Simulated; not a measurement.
# P9Nd6, r2SCAN: a self-consistent calculation at fixed positions

Program: an electronic-structure code (development build), plane waves with its own PAW datasets. The cell is a known structure type with other elements put in, at an estimated volume. It was generated, and needn't be a real material.

## Input

Lengths are in Å, energies in eV and positions fractional. Keys for the starting density, mixing and convergence are left out.

```yaml
crystal:
  lattice:
    - [0.0, 4.0375, 0.0]
    - [7.901525, -2.01875, 0.0]
    - [1.709378, 0.0, -9.708265]
  atoms:
    - { symbol: P, position: [0.1289, 0.2578, 0.7136] }
    - { symbol: P, position: [0.8711, 0.7422, 0.2864] }
    - { symbol: P, position: [0.5, 0.0, 0.0] }
    - { symbol: Nd, position: [0.96627, 0.93254, 0.81206] }
    - { symbol: Nd, position: [0.03373, 0.06746, 0.18794] }
    - { symbol: P, position: [0.825, 0.65, 0.9735] }
    - { symbol: P, position: [0.175, 0.35, 0.0265] }
    - { symbol: Nd, position: [0.63463, 0.26926, 0.50997] }
    - { symbol: Nd, position: [0.36537, 0.73074, 0.49003] }
    - { symbol: P, position: [0.7984, 0.5968, 0.6262] }
    - { symbol: P, position: [0.2016, 0.4032, 0.3738] }
    - { symbol: Nd, position: [0.68996, 0.37992, 0.86218] }
    - { symbol: Nd, position: [0.31004, 0.62008, 0.13782] }
    - { symbol: P, position: [0.4741, 0.9482, 0.6562] }
    - { symbol: P, position: [0.5259, 0.0518, 0.3438] }
kpoints:
  mp_grid: { grid: [5, 3, 2], shift: [0.5, 0.0, 0.0] }
magnetization:
  spin_polarized: false
scf:
  occupations: { method: methfessel_paxton, width: 0.0218 }
  lower_state_search: standard
hamiltonian:
  pseudopotentials: { kind: paw }
  xc: r2scan
basis:
  ecutwfc: 500
```

## Result

- Free energy: -50898.7843 eV per cell, -3393.2523 eV per atom (its zero depends on the PAW datasets)
- Energy extrapolated to zero smearing: -50898.7843 eV per cell
- Valence electrons: 129
- k-points at the start of the run: 16
- Spin: not polarised

Electrons near each atom are the smooth valence density's integral over a sphere (radii in Å: P 1.39, Nd 1.40). The spheres may overlap, only waves up to 11 Å⁻¹ are summed, and the values aren't ionic charges.

| Atom | Electrons |
|---|---|
| P 1 | 4.64 |
| P 2 | 4.64 |
| P 3 | 4.49 |
| Nd 4 | 11.88 |
| Nd 5 | 11.88 |
| P 6 | 4.87 |
| P 7 | 4.87 |
| Nd 8 | 11.83 |
| Nd 9 | 11.83 |
| P 10 | 4.70 |
| P 11 | 4.70 |
| Nd 12 | 11.85 |
| Nd 13 | 11.85 |
| P 14 | 4.82 |
| P 15 | 4.82 |

Long-wave Fourier components of the smooth valence density, as its integral over the cell times exp(-iG·r), in electrons:

| h k l | d, Å | Re | Im |
|---|---|---|---|
| 0 0 1 | 9.708 | 0.80 | 0.00 |
| 0 1 0 | 7.782 | 1.47 | 0.00 |
| 0 1 1 | 6.662 | 5.81 | 0.00 |
| 0 1 -1 | 5.615 | -5.96 | 0.00 |
| 0 0 2 | 4.854 | 3.49 | 0.00 |
| 0 1 2 | 4.482 | -8.81 | 0.00 |
| 1 0 0 | 3.908 | -1.21 | 0.00 |
| 1 -1 0 | 3.908 | -1.21 | 0.00 |
| 0 2 0 | 3.891 | -2.38 | 0.00 |
| 0 2 1 | 3.849 | -3.67 | 0.00 |
| 0 1 -2 | 3.831 | -18.5 | 0.00 |
| 1 0 1 | 3.681 | -1.79 | 0.00 |
| 1 -1 -1 | 3.681 | -1.79 | 0.00 |
| 1 0 -1 | 3.572 | 28.3 | 0.00 |

This state isn't known to be the ground state.
